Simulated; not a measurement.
# Ca2Se10RbTa3, r2SCAN: a self-consistent calculation at fixed positions

Program: an electronic-structure code (development build), plane waves with its own PAW datasets. The cell is a known structure type with other elements put in, at an estimated volume. It was generated, and needn't be a real material.

## Input

Lengths are in Å, energies in eV and positions fractional. Keys for the starting density, mixing and convergence are left out.

```yaml
crystal:
  lattice:
    - [4.734998, 0.0, 0.0]
    - [0.0, 4.734998, 0.0]
    - [0.0, 0.0, 18.467141]
  atoms:
    - { symbol: Ca, position: [0.5, 0.5, 0.146] }
    - { symbol: Ca, position: [0.5, 0.5, 0.854] }
    - { symbol: Se, position: [0.0, 0.0, 0.404] }
    - { symbol: Se, position: [0.0, 0.0, 0.596] }
    - { symbol: Se, position: [0.0, 0.5, 0.264] }
    - { symbol: Se, position: [0.5, 0.0, 0.264] }
    - { symbol: Se, position: [0.0, 0.5, 0.736] }
    - { symbol: Se, position: [0.5, 0.0, 0.736] }
    - { symbol: Se, position: [0.0, 0.5, 0.0] }
    - { symbol: Se, position: [0.5, 0.0, 0.0] }
    - { symbol: Se, position: [0.0, 0.0, 0.122] }
    - { symbol: Se, position: [0.0, 0.0, 0.878] }
    - { symbol: Rb, position: [0.5, 0.5, 0.5] }
    - { symbol: Ta, position: [0.0, 0.0, 0.0] }
    - { symbol: Ta, position: [0.0, 0.0, 0.2835] }
    - { symbol: Ta, position: [0.0, 0.0, 0.7165] }
kpoints:
  mp_grid: { grid: [4, 4, 1], shift: [0.0, 0.0, 0.0] }
magnetization:
  spin_polarized: false
scf:
  occupations: { method: gaussian, width: 0.0698 }
  lower_state_search: "off"
hamiltonian:
  pseudopotentials: { kind: paw }
  xc: r2scan
basis:
  ecutwfc: 500
```

## Result

- Free energy: -91547.6324 eV per cell, -5721.7270 eV per atom (its zero depends on the PAW datasets)
- Energy extrapolated to zero smearing: -91547.6286 eV per cell
- Valence electrons: 228
- k-points at the start of the run: 6
- Spin: not polarised

Electrons near each atom are the smooth valence density's integral over a sphere (radii in Å: Ca 1.40, Se 1.40, Rb 1.40, Ta 1.40). The spheres may overlap, only waves up to 11 Å⁻¹ are summed, and the values aren't ionic charges.

| Atom | Electrons |
|---|---|
| Ca 1 | 8.26 |
| Ca 2 | 8.26 |
| Se 3 | 15.27 |
| Se 4 | 15.27 |
| Se 5 | 15.39 |
| Se 6 | 15.39 |
| Se 7 | 15.39 |
| Se 8 | 15.39 |
| Se 9 | 15.49 |
| Se 10 | 15.49 |
| Se 11 | 15.40 |
| Se 12 | 15.40 |
| Rb 13 | 7.45 |
| Ta 14 | 11.99 |
| Ta 15 | 11.64 |
| Ta 16 | 11.64 |

Long-wave Fourier components of the smooth valence density, as its integral over the cell times exp(-iG·r), in electrons:

| h k l | d, Å | Re | Im |
|---|---|---|---|
| 0 0 1 | 18.467 | 33.3 | 0.00 |
| 0 0 2 | 9.234 | -24.1 | 0.00 |
| 0 0 3 | 6.156 | 32.8 | 0.00 |
| 0 1 0 | 4.735 | 61.9 | 0.00 |
| 1 0 0 | 4.735 | 61.9 | 0.00 |
| 0 0 4 | 4.617 | 45.6 | 0.00 |
| 0 1 1 | 4.587 | 0.02 | 0.00 |
| 0 1 -1 | 4.587 | 0.02 | 0.00 |
| 1 0 1 | 4.587 | 0.02 | 0.00 |
| 1 0 -1 | 4.587 | 0.02 | 0.00 |
| 0 1 2 | 4.213 | 0.97 | 0.00 |
| 0 1 -2 | 4.213 | 0.97 | 0.00 |
| 1 0 2 | 4.213 | 0.97 | 0.00 |
| 1 0 -2 | 4.213 | 0.97 | 0.00 |

This state isn't known to be the ground state.
